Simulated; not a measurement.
# Sn4Au4, a composed functional: a self-consistent calculation at fixed positions

Program: an electronic-structure code (development build), plane waves with its own PAW datasets. The cell is a known structure type with other elements put in, at an estimated volume. It was generated, and needn't be a real material.

## Input

Lengths are in Å, energies in eV and positions fractional. Keys for the starting density, mixing and convergence are left out.

```yaml
crystal:
  lattice:
    - [6.365978, 0.0, 0.0]
    - [0.0, 3.832578, 0.0]
    - [0.0, 0.0, 6.891154]
  atoms:
    - { symbol: Sn, position: [0.19, 0.25, 0.575] }
    - { symbol: Sn, position: [0.31, 0.75, 0.075] }
    - { symbol: Sn, position: [0.69, 0.25, 0.925] }
    - { symbol: Sn, position: [0.81, 0.75, 0.425] }
    - { symbol: Au, position: [0.005, 0.25, 0.188] }
    - { symbol: Au, position: [0.495, 0.75, 0.688] }
    - { symbol: Au, position: [0.505, 0.25, 0.312] }
    - { symbol: Au, position: [0.995, 0.75, 0.812] }
kpoints:
  mp_grid: { grid: [2, 3, 2], shift: [0, 0, 0] }
magnetization:
  spin_polarized: false
scf:
  occupations: { method: fermi_dirac, width: 0.0126 }
hamiltonian:
  pseudopotentials: { kind: paw }
  xc:
    exchange: pbe
    correlation: pbe
    exx: { coeff: 0.397, omega: 0.124 }
basis:
  ecutwfc: 420
```

## Result

The hybrid ran on the mesh above. Its free energy and density were then corrected to a 3×5×3 mesh, by adding the change that a PBE run showed between the two meshes.

- Free energy: -76739.0159 eV per cell, -9592.3770 eV per atom (its zero depends on the PAW datasets)
- Valence electrons: 132
- k-points at the start of the run: 8
- Spin: not polarised

Electrons near each atom are the smooth valence density's integral over a sphere (radii in Å: Sn 1.40, Au 1.40). The spheres may overlap, only waves up to 11 Å⁻¹ are summed, and the values aren't ionic charges.

| Atom | Electrons |
|---|---|
| Sn 1 | 12.25 |
| Sn 2 | 12.25 |
| Sn 3 | 12.25 |
| Sn 4 | 12.25 |
| Au 5 | 17.99 |
| Au 6 | 17.99 |
| Au 7 | 17.99 |
| Au 8 | 17.99 |

Long-wave Fourier components of the smooth valence density, as the integral over the cell of the density times exp(-iG·r), in electrons:

| h k l | d, Å | Re | Im |
|---|---|---|---|
| 1 0 1 | 4.676 | 9.23 | 0.00 |
| 1 0 -1 | 4.676 | 9.23 | 0.00 |
| 0 0 2 | 3.446 | -16.0 | 0.00 |
| 0 1 1 | 3.349 | -31.4 | 0.00 |
| 0 1 -1 | 3.349 | 31.4 | 0.00 |
| 2 0 0 | 3.183 | 24.5 | 0.00 |
| 1 0 2 | 3.030 | -25.7 | 0.00 |
| 1 0 -2 | 3.030 | 25.7 | 0.00 |
| 1 1 1 | 2.964 | 26.0 | 0.00 |
| 1 1 -1 | 2.964 | 26.0 | 0.00 |
| 1 -1 1 | 2.964 | -26.0 | 0.00 |
| 1 -1 -1 | 2.964 | -26.0 | 0.00 |
| 2 0 1 | 2.890 | 7.20 | 0.00 |
| 2 0 -1 | 2.890 | -7.20 | 0.00 |

This state isn't known to be the ground state.
